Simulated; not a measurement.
# ErSi2Os2LiBr, PBE +U: a self-consistent calculation at fixed positions

Program: an electronic-structure code (development build), plane waves with its own PAW datasets. The cell is a stack of two films. It was generated, and needn't be a real material.

## Input

Lengths are in Å, energies in eV and positions fractional. Keys for the starting density, mixing and convergence are left out.

```yaml
crystal:
  lattice:
    - [4.075016, 0.001246, -0.00502]
    - [-0.001246, -4.082448, 0.002097]
    - [-0.010637, -0.004443, 8.624287]
  atoms:
    - { symbol: Er, position: [0.60187, 0.027207, 0.074348], spin: 3.0 }
    - { symbol: Si, position: [0.107216, 0.539046, 0.227943] }
    - { symbol: Si, position: [0.6195, 0.032744, 0.524819] }
    - { symbol: Os, position: [0.122699, 0.045598, 0.390916], spin: -2.0 }
    - { symbol: Os, position: [0.621176, 0.523916, 0.36557], spin: 2.0 }
    - { symbol: Li, position: [0.949754, 0.509681, 0.793512] }
    - { symbol: Br, position: [0.462735, 0.988643, 0.79494] }
kpoints:
  mp_grid: { grid: [5, 5, 2], shift: [0.5, 0.0, 0.0] }
magnetization:
  spin_polarized: true
scf:
  occupations: { method: fermi_dirac, width: 0.021 }
hamiltonian:
  pseudopotentials: { kind: paw }
  xc: pbe
  hubbard:
    projectors: all-electron-ortho-atomic
    sites:
      - { species: Er, l: f, u: 4.05, j: 0.71 }
      - { species: Os, l: d, u: 4.25, j: 0.41 }
basis:
  ecutwfc: 420
```

## Result

- Free energy: -39110.2238 eV per cell, -5587.1748 eV per atom (its zero depends on the PAW datasets)
- Energy extrapolated to zero smearing: -39110.2206 eV per cell
- Valence electrons: 72
- k-points at the start of the run: 26
- Spin: collinear
- Total spin moment of the cell: about 1.5 μB

Electrons near each atom are the smooth valence density's integral over a sphere (radii in Å: Er 1.40, Si 1.40, Os 1.40, Li 1.40, Br 1.40). The spheres may overlap, only waves up to 11 Å⁻¹ are summed, and the values aren't ionic charges. The spin moments are the program's own, from other spheres that don't overlap.

| Atom | Electrons | Spin moment, μB |
|---|---|---|
| Er 1 | 19.88 | 2.77 |
| Si 2 | 3.89 | 0.02 |
| Si 3 | 3.94 | 0.01 |
| Os 4 | 15.07 | -0.61 |
| Os 5 | 15.12 | -0.43 |
| Li 6 | 2.38 | 0.00 |
| Br 7 | 6.29 | -0.01 |

Long-wave Fourier components of the smooth valence density, as its integral over the cell times exp(-iG·r), in electrons:

| h k l | d, Å | Re | Im |
|---|---|---|---|
| 0 0 1 | 8.624 | -3.56 | -24.2 |
| 0 0 2 | 4.312 | 5.77 | 12.1 |
| 0 1 0 | 4.082 | 18.5 | -3.89 |
| 1 0 0 | 4.075 | -15.7 | 9.76 |
| 0 1 1 | 3.691 | 10.1 | -2.66 |
| 0 1 -1 | 3.688 | 13.8 | 1.43 |
| 1 0 -1 | 3.688 | -15.8 | 4.58 |
| 1 0 1 | 3.681 | -7.27 | 11.7 |
| 0 1 2 | 2.966 | 11.3 | -13.9 |
| 1 0 -2 | 2.965 | -12.2 | -4.04 |
| 0 1 -2 | 2.963 | 13.1 | 8.26 |
| 1 0 2 | 2.958 | 1.56 | 12.7 |
| 1 -1 0 | 2.885 | -3.59 | -2.95 |
| 1 1 0 | 2.883 | -5.40 | -4.06 |

This state isn't known to be the ground state. An open f shell has many self-consistent states, and a run often ends in a higher one.
